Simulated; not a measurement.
# MgTe2Cl2H4, r2SCAN with spin-orbit coupling: a self-consistent calculation at fixed positions

Program: an electronic-structure code (development build), plane waves with its own PAW datasets. The cell is a known structure type with other elements put in, at an estimated volume. It was generated, and needn't be a real material.

## Input

Lengths are in Å, energies in eV and positions fractional. Keys for the starting density, mixing and convergence are left out.

```yaml
crystal:
  lattice:
    - [4.273475, 4.944946, 0.0]
    - [4.273475, -4.944946, 0.0]
    - [0.657337, 0.0, -4.169104]
  atoms:
    - { symbol: Mg, position: [0.0, 0.0, 0.0] }
    - { symbol: Te, position: [0.2441, 0.2441, 0.4297] }
    - { symbol: Te, position: [0.7559, 0.7559, 0.5703] }
    - { symbol: Cl, position: [0.2363, 0.7637, 0.0] }
    - { symbol: Cl, position: [0.7637, 0.2363, 0.0] }
    - { symbol: H, position: [0.390414, 0.770499, 0.852232] }
    - { symbol: H, position: [0.229501, 0.609586, 0.147768] }
    - { symbol: H, position: [0.609586, 0.229501, 0.147768] }
    - { symbol: H, position: [0.770499, 0.390414, 0.852232] }
kpoints:
  mp_grid: { grid: [3, 3, 4], shift: [0.0, 0.0, 0.0] }
magnetization:
  noncollinear: true
  spin_orbit: true
scf:
  occupations: { method: fermi_dirac, width: 0.0134 }
hamiltonian:
  pseudopotentials: { kind: paw_fr }
  xc: r2scan
basis:
  ecutwfc: 500
```

## Result

- Free energy: -18117.5196 eV per cell, -2013.0577 eV per atom (its zero depends on the PAW datasets)
- Energy extrapolated to zero smearing: -18117.5196 eV per cell
- Valence electrons: 60
- k-points at the start of the run: 14
- Spin: spinor wavefunctions, with every site's spin moment under 0.01 μB

Electrons near each atom are the smooth valence density's integral over a sphere (radii in Å: Mg 1.40, Te 1.40, Cl 1.28, H 0.66). The spheres may overlap, only waves up to 11 Å⁻¹ are summed, and the values aren't ionic charges.

| Atom | Electrons |
|---|---|
| Mg 1 | 9.06 |
| Te 2 | 14.17 |
| Te 3 | 14.17 |
| Cl 4 | 6.87 |
| Cl 5 | 6.87 |
| H 6 | 1.00 |
| H 7 | 1.00 |
| H 8 | 1.00 |
| H 9 | 1.00 |

Long-wave Fourier components of the smooth valence density, as its integral over the cell times exp(-iG·r), in electrons:

| h k l | d, Å | Re | Im |
|---|---|---|---|
| 0 1 0 | 6.421 | 9.90 | 0.00 |
| 1 0 0 | 6.421 | 9.90 | 0.00 |
| 1 -1 0 | 4.945 | 22.1 | 0.00 |
| 1 1 0 | 4.221 | -5.17 | 0.00 |
| 0 0 1 | 4.169 | -2.74 | 0.00 |
| 0 1 1 | 3.703 | -2.77 | 0.00 |
| 1 0 1 | 3.703 | -2.77 | 0.00 |
| 0 1 -1 | 3.322 | 16.0 | 0.00 |
| 1 0 -1 | 3.322 | 16.0 | 0.00 |
| 1 1 1 | 3.228 | 34.3 | 0.00 |
| 0 2 0 | 3.211 | -20.8 | 0.00 |
| 2 0 0 | 3.211 | -20.8 | 0.00 |
| 1 -1 1 | 3.187 | -19.0 | 0.00 |
| 1 -1 -1 | 3.187 | -19.0 | 0.00 |

This state isn't known to be the ground state.
